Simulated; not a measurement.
# Cs2OsBr6, a composed functional: a self-consistent calculation at fixed positions

Program: an electronic-structure code (development build), plane waves with its own PAW datasets. The cell is a known structure type with other elements put in, at an estimated volume. It was generated, and needn't be a real material.

## Input

Lengths are in Å, energies in eV and positions fractional. Keys for the starting density, mixing and convergence are left out.

```yaml
crystal:
  lattice:
    - [0.0, 5.2497872, 5.2497872]
    - [5.2497872, 0.0, 5.2497872]
    - [5.2497872, 5.2497872, 0.0]
  atoms:
    - { symbol: Cs, position: [0.25, 0.25, 0.25] }
    - { symbol: Cs, position: [0.75, 0.75, 0.75] }
    - { symbol: Os, position: [0.0, 0.0, 0.0] }
    - { symbol: Br, position: [0.757, 0.243, 0.243] }
    - { symbol: Br, position: [0.243, 0.757, 0.243] }
    - { symbol: Br, position: [0.243, 0.757, 0.757] }
    - { symbol: Br, position: [0.757, 0.243, 0.757] }
    - { symbol: Br, position: [0.243, 0.243, 0.757] }
    - { symbol: Br, position: [0.757, 0.757, 0.243] }
kpoints:
  mp_grid: { grid: [3, 3, 3], shift: [0.0, 0.0, 0.0] }
magnetization:
  spin_polarized: false
scf:
  occupations: { method: fermi_dirac }
  lower_state_search: "off"
hamiltonian:
  pseudopotentials: { kind: paw }
  xc: { exchange: r2scan, correlation: pbe }
basis:
  ecutwfc: 500
```

## Result

- Free energy: -39531.0721 eV per cell, -4392.3413 eV per atom (its zero depends on the PAW datasets)
- Energy extrapolated to zero smearing: -39530.9217 eV per cell
- Valence electrons: 76
- k-points at the start of the run: 4
- Spin: not polarised

Electrons near each atom are the smooth valence density's integral over a sphere (radii in Å: Cs 1.40, Os 1.40, Br 1.40). The spheres may overlap, only waves up to 11 Å⁻¹ are summed, and the values aren't ionic charges.

| Atom | Electrons |
|---|---|
| Cs 1 | 6.70 |
| Cs 2 | 6.70 |
| Os 3 | 14.52 |
| Br 4 | 6.12 |
| Br 5 | 6.12 |
| Br 6 | 6.12 |
| Br 7 | 6.12 |
| Br 8 | 6.12 |
| Br 9 | 6.12 |

Long-wave Fourier components of the smooth valence density, as its integral over the cell times exp(-iG·r), in electrons:

| h k l | d, Å | Re | Im |
|---|---|---|---|
| 0 0 1 | 6.062 | 15.1 | 0.00 |
| 0 1 0 | 6.062 | 15.1 | 0.00 |
| 1 0 0 | 6.062 | 15.1 | 0.00 |
| 1 1 1 | 6.062 | 15.1 | 0.00 |
| 0 1 1 | 5.250 | 11.4 | 0.00 |
| 1 0 1 | 5.250 | 11.4 | 0.00 |
| 1 1 0 | 5.250 | 11.4 | 0.00 |
| 0 1 -1 | 3.712 | 11.3 | 0.00 |
| 1 0 -1 | 3.712 | 11.3 | 0.00 |
| 1 1 2 | 3.712 | 11.3 | 0.00 |
| 1 -1 0 | 3.712 | 11.3 | 0.00 |
| 1 2 1 | 3.712 | 11.3 | 0.00 |
| 2 1 1 | 3.712 | 11.3 | 0.00 |
| 0 1 2 | 3.166 | 9.18 | 0.00 |

This state isn't known to be the ground state.
